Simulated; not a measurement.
# Ba2PdO3, a composed functional: a self-consistent calculation at fixed positions

Program: an electronic-structure code (development build), plane waves with its own PAW datasets. The cell is strained, with displaced atoms. It was generated, and needn't be a real material.

## Input

Lengths are in Å, energies in eV and positions fractional. Keys for the starting density, mixing and convergence are left out.

```yaml
crystal:
  lattice:
    - [-0.07251, 0.00388, 3.892472]
    - [-0.132039, -4.151935, -0.004126]
    - [6.901517, 2.289805, -2.070199]
  atoms:
    - { symbol: Ba, position: [0.353806, 0.392129, 0.703197] }
    - { symbol: Ba, position: [0.613219, 0.573988, 0.269704] }
    - { symbol: Pd, position: [0.96127, 0.007446, 0.002612] }
    - { symbol: O, position: [0.954701, 0.46761, 0.000215] }
    - { symbol: O, position: [0.200428, 0.141939, 0.307986] }
    - { symbol: O, position: [0.818644, 0.807982, 0.707098] }
kpoints:
  mp_grid: { grid: [3, 3, 2], shift: [0, 0, 0] }
magnetization:
  spin_polarized: false
scf:
  occupations: { method: fermi_dirac }
hamiltonian:
  pseudopotentials: { kind: paw }
  xc:
    exchange: pbe
    correlation: pbe
    exx: { coeff: 0.171, omega: 0.301 }
basis:
  ecutwfc: 420
```

## Result

The hybrid ran on the mesh above. Its free energy and density were then corrected to a 5×5×3 mesh, by adding the change that a PBE run showed between the two meshes.

- Free energy: -20585.6904 eV per cell, -3430.9484 eV per atom (its zero depends on the PAW datasets)
- Valence electrons: 56
- k-points at the start of the run: 10
- Spin: not polarised

Electrons near each atom are the smooth valence density's integral over a sphere (radii in Å: Ba 1.40, Pd 1.40, O 0.95). The spheres may overlap, only waves up to 11 Å⁻¹ are summed, and the values aren't ionic charges.

| Atom | Electrons |
|---|---|
| Ba 1 | 7.42 |
| Ba 2 | 7.42 |
| Pd 3 | 17.59 |
| O 4 | 5.70 |
| O 5 | 5.62 |
| O 6 | 5.64 |

Long-wave Fourier components of the smooth valence density, as its integral over the cell times exp(-iG·r), in electrons:

| h k l | d, Å | Re | Im |
|---|---|---|---|
| 0 0 1 | 6.785 | 15.3 | -0.39 |
| 0 1 -1 | 4.037 | 11.9 | -0.13 |
| 0 1 0 | 3.896 | 5.16 | -1.82 |
| 1 0 -1 | 3.777 | 20.2 | 4.70 |
| 1 0 0 | 3.703 | 14.9 | 3.71 |
| 0 0 2 | 3.393 | 1.82 | -1.01 |
| 0 1 -2 | 3.158 | 6.54 | -3.77 |
| 1 0 -2 | 3.006 | 14.0 | 3.75 |
| 0 1 1 | 2.964 | 2.91 | -1.72 |
| 1 0 1 | 2.897 | 11.7 | 5.77 |
| 1 -1 0 | 2.842 | 20.7 | 0.93 |
| 1 1 -1 | 2.832 | 20.7 | 2.17 |
| 1 1 -2 | 2.681 | 3.73 | 0.35 |
| 1 -1 1 | 2.637 | -0.14 | 3.23 |

This state isn't known to be the ground state.
